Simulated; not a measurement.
# Sb2Mo10B4, a composed functional: a self-consistent calculation at fixed positions

Program: an electronic-structure code (development build), plane waves with its own PAW datasets. The cell is a known structure type with other elements put in, then strained and with its atoms displaced. It was generated, and needn't be a real material.

## Input

Lengths are in Å, energies in eV and positions fractional. Keys for the starting density, mixing and convergence are left out.

```yaml
crystal:
  lattice:
    - [0.010688, 6.332019, -0.004413]
    - [6.327977, 0.010688, 0.021734]
    - [3.149395, 3.175401, -5.72215]
  atoms:
    - { symbol: Sb, position: [0.245877, 0.252532, 0.496323] }
    - { symbol: Sb, position: [0.753742, 0.760079, 0.492682] }
    - { symbol: Mo, position: [0.792342, 0.303987, 0.714695] }
    - { symbol: Mo, position: [0.301942, 0.493533, 0.711051] }
    - { symbol: Mo, position: [0.478617, 0.988524, 0.719744] }
    - { symbol: Mo, position: [0.974441, 0.810051, 0.709655] }
    - { symbol: Mo, position: [0.708903, 0.530609, 0.280299] }
    - { symbol: Mo, position: [0.197663, 0.693218, 0.293563] }
    - { symbol: Mo, position: [0.005429, 0.1973, 0.29974] }
    - { symbol: Mo, position: [0.523138, 0.008623, 0.267899] }
    - { symbol: Mo, position: [0.982664, 0.999445, 0.017604] }
    - { symbol: Mo, position: [0.499743, 0.513543, 0.999623] }
    - { symbol: B, position: [0.872932, 0.380222, 0.00825] }
    - { symbol: B, position: [0.361043, 0.102375, 0.012034] }
    - { symbol: B, position: [0.134261, 0.627085, 0.993297] }
    - { symbol: B, position: [0.616662, 0.871598, 0.008464] }
kpoints:
  mp_grid: { grid: [3, 3, 3], shift: [0.5, 0.0, 0.5] }
magnetization:
  spin_polarized: false
scf:
  occupations: { method: methfessel_paxton, width: 0.0606 }
  lower_state_search: "off"
hamiltonian:
  pseudopotentials: { kind: paw }
  xc: { exchange: r2scan, correlation: pbe }
basis:
  ecutwfc: 500
```

## Result

- Free energy: -63292.9603 eV per cell, -3955.8100 eV per atom (its zero depends on the PAW datasets)
- Energy extrapolated to zero smearing: -63292.9604 eV per cell
- Valence electrons: 182
- k-points at the start of the run: 14
- Spin: not polarised

Electrons near each atom are the smooth valence density's integral over a sphere (radii in Å: Sb 1.40, Mo 1.40, B 1.15). The spheres may overlap, only waves up to 11 Å⁻¹ are summed, and the values aren't ionic charges.

| Atom | Electrons |
|---|---|
| Sb 1 | 13.72 |
| Sb 2 | 13.83 |
| Mo 3 | 12.64 |
| Mo 4 | 12.63 |
| Mo 5 | 12.68 |
| Mo 6 | 12.68 |
| Mo 7 | 12.72 |
| Mo 8 | 12.76 |
| Mo 9 | 12.73 |
| Mo 10 | 12.77 |
| Mo 11 | 12.77 |
| Mo 12 | 12.72 |
| B 13 | 2.77 |
| B 14 | 2.81 |
| B 15 | 2.78 |
| B 16 | 2.91 |

Long-wave Fourier components of the smooth valence density, as its integral over the cell times exp(-iG·r), in electrons:

| h k l | d, Å | Re | Im |
|---|---|---|---|
| 0 0 1 | 5.731 | -13.1 | -2.42 |
| 0 1 0 | 5.556 | 1.11 | 3.09 |
| 1 0 1 | 5.546 | -2.27 | -0.55 |
| 1 0 0 | 5.539 | 0.68 | 2.98 |
| 0 1 1 | 5.524 | 2.29 | 0.09 |
| 1 1 1 | 4.484 | 13.0 | 0.66 |
| 1 -1 0 | 4.468 | 14.9 | 3.95 |
| 1 1 0 | 3.538 | -0.95 | 0.86 |
| 1 -1 1 | 3.534 | -0.57 | -1.11 |
| 1 1 2 | 3.525 | 2.25 | -1.25 |
| 1 -1 -1 | 3.514 | -4.03 | 0.79 |
| 0 1 -1 | 3.281 | -0.64 | 1.64 |
| 1 0 2 | 3.273 | 2.98 | -0.02 |
| 1 0 -1 | 3.269 | -4.27 | 3.00 |

This state isn't known to be the ground state.
